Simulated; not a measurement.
# H3CrK, a composed functional: a self-consistent calculation at fixed positions

Program: an electronic-structure code (development build), plane waves with its own PAW datasets. The cell is a known structure type with other elements put in, at an estimated volume. It was generated, and needn't be a real material.

## Input

Lengths are in Å, energies in eV and positions fractional. Keys for the starting density, mixing and convergence are left out.

```yaml
crystal:
  lattice:
    - [3.924143, 0.0, 0.0]
    - [0.0, 3.924143, 0.0]
    - [0.0, 0.0, 3.924143]
  atoms:
    - { symbol: H, position: [0.0, 0.5, 0.5], spin: 0.0 }
    - { symbol: H, position: [0.5, 0.0, 0.5], spin: 0.0 }
    - { symbol: H, position: [0.5, 0.5, 0.0], spin: 0.0 }
    - { symbol: Cr, position: [0.5, 0.5, 0.5], spin: 3.0 }
    - { symbol: K, position: [0.0, 0.0, 0.0], spin: 0.0 }
kpoints:
  mp_grid: { grid: [3, 3, 3], shift: [0, 0, 0] }
magnetization:
  spin_polarized: true
scf:
  occupations: { method: fermi_dirac }
hamiltonian:
  pseudopotentials: { kind: paw }
  xc:
    exchange: pbe
    correlation: pbe
    exx: { coeff: 0.302, omega: 0.182 }
basis:
  ecutwfc: 420
```

## Result

The hybrid ran on the mesh above. Its free energy and density were then corrected to a 5×5×5 mesh, by adding the change that a PBE run showed between the two meshes.

- Free energy: -4964.0111 eV per cell, -992.8022 eV per atom (its zero depends on the PAW datasets)
- Valence electrons: 26
- Spin: collinear
- Total spin moment of the cell: about 4.0 μB

Electrons near each atom are the smooth valence density's integral over a sphere (radii in Å: H 0.66, Cr 1.40, K 1.40). The spheres may overlap, only waves up to 11 Å⁻¹ are summed, and the values aren't ionic charges. The spin moments are the program's own, from other spheres that don't overlap.

| Atom | Electrons | Spin moment, μB |
|---|---|---|
| H 1 | 0.66 | -0.02 |
| H 2 | 0.66 | -0.02 |
| H 3 | 0.67 | -0.04 |
| Cr 4 | 13.02 | 3.04 |
| K 5 | 7.89 | 0.02 |

Long-wave Fourier components of the smooth valence density, as its integral over the cell times exp(-iG·r), in electrons:

| h k l | d, Å | Re | Im |
|---|---|---|---|
| 0 0 1 | 3.924 | -5.57 | 0.00 |
| 0 1 0 | 3.924 | -5.46 | 0.00 |
| 1 0 0 | 3.924 | -5.46 | 0.00 |
| 0 1 1 | 2.775 | 12.9 | 0.00 |
| 0 1 -1 | 2.775 | 12.9 | 0.00 |
| 1 0 1 | 2.775 | 12.9 | 0.00 |
| 1 0 -1 | 2.775 | 12.9 | 0.00 |
| 1 1 0 | 2.775 | 12.8 | 0.00 |
| 1 -1 0 | 2.775 | 12.8 | 0.00 |
| 1 1 1 | 2.266 | -2.20 | 0.00 |
| 1 1 -1 | 2.266 | -2.20 | 0.00 |
| 1 -1 1 | 2.266 | -2.20 | 0.00 |
| 1 -1 -1 | 2.266 | -2.20 | 0.00 |
| 0 0 2 | 1.962 | 10.9 | 0.00 |

This state isn't known to be the ground state.
